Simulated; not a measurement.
# Sb2I6, a composed functional: a self-consistent calculation at fixed positions

Program: an electronic-structure code (development build), plane waves with its own PAW datasets. The cell is disordered. It was generated, and needn't be a real material.

## Input

Lengths are in Å, energies in eV and positions fractional. Keys for the starting density, mixing and convergence are left out.

```yaml
crystal:
  lattice:
    - [7.597937, 0.556584, -1.617706]
    - [0.963941, 6.385587, 1.378499]
    - [-0.433882, 0.14441, 7.515457]
  atoms:
    - { symbol: Sb, position: [0.428375, 0.323493, 0.596482] }
    - { symbol: Sb, position: [0.99775, 0.857057, 0.39828] }
    - { symbol: I, position: [0.466842, 0.851482, 0.450936] }
    - { symbol: I, position: [0.103689, 0.923979, 0.928145] }
    - { symbol: I, position: [0.584522, 0.902412, 0.023587] }
    - { symbol: I, position: [0.42437, 0.415301, 0.097178] }
    - { symbol: I, position: [0.921398, 0.412422, 0.22625] }
    - { symbol: I, position: [0.888568, 0.478283, 0.736027] }
kpoints:
  mp_grid: { grid: [3, 3, 3], shift: [0.0, 0.0, 0.5] }
magnetization:
  spin_polarized: false
scf:
  occupations: { method: fermi_dirac }
  lower_state_search: "off"
hamiltonian:
  pseudopotentials: { kind: paw }
  xc: { exchange: slater, correlation: lda }
basis:
  ecutwfc: 420
```

## Result

- Free energy: -56802.8144 eV per cell, -7100.3518 eV per atom (its zero depends on the PAW datasets)
- Energy extrapolated to zero smearing: -56802.6607 eV per cell
- Valence electrons: 132
- k-points at the start of the run: 14
- Spin: not polarised

Electrons near each atom are the smooth valence density's integral over a sphere (radii in Å: Sb 1.40, I 1.40). The spheres may overlap, only waves up to 11 Å⁻¹ are summed, and the values aren't ionic charges.

| Atom | Electrons |
|---|---|
| Sb 1 | 12.65 |
| Sb 2 | 12.64 |
| I 3 | 14.93 |
| I 4 | 14.92 |
| I 5 | 14.91 |
| I 6 | 14.92 |
| I 7 | 14.93 |
| I 8 | 14.91 |

Long-wave Fourier components of the smooth valence density, as its integral over the cell times exp(-iG·r), in electrons:

| h k l | d, Å | Re | Im |
|---|---|---|---|
| 1 0 0 | 7.297 | -3.07 | -0.17 |
| 0 0 1 | 6.984 | 6.33 | -9.16 |
| 0 1 0 | 6.256 | -3.75 | 8.46 |
| 1 0 -1 | 6.076 | 0.25 | -1.91 |
| 0 1 1 | 5.471 | 6.75 | -3.83 |
| 1 1 0 | 5.436 | -7.52 | -5.48 |
| 1 -1 -1 | 4.450 | -9.67 | 4.14 |
| 1 0 1 | 4.407 | 1.71 | 3.98 |
| 1 1 1 | 4.307 | 4.61 | -0.87 |
| 1 1 -1 | 4.272 | 2.75 | 1.25 |
| 1 -1 0 | 4.271 | -4.58 | -13.5 |
| 0 1 -1 | 4.128 | -1.25 | -0.90 |
| 2 0 -1 | 3.747 | -13.0 | -9.98 |
| 2 0 0 | 3.649 | 50.9 | 22.1 |

This state isn't known to be the ground state.
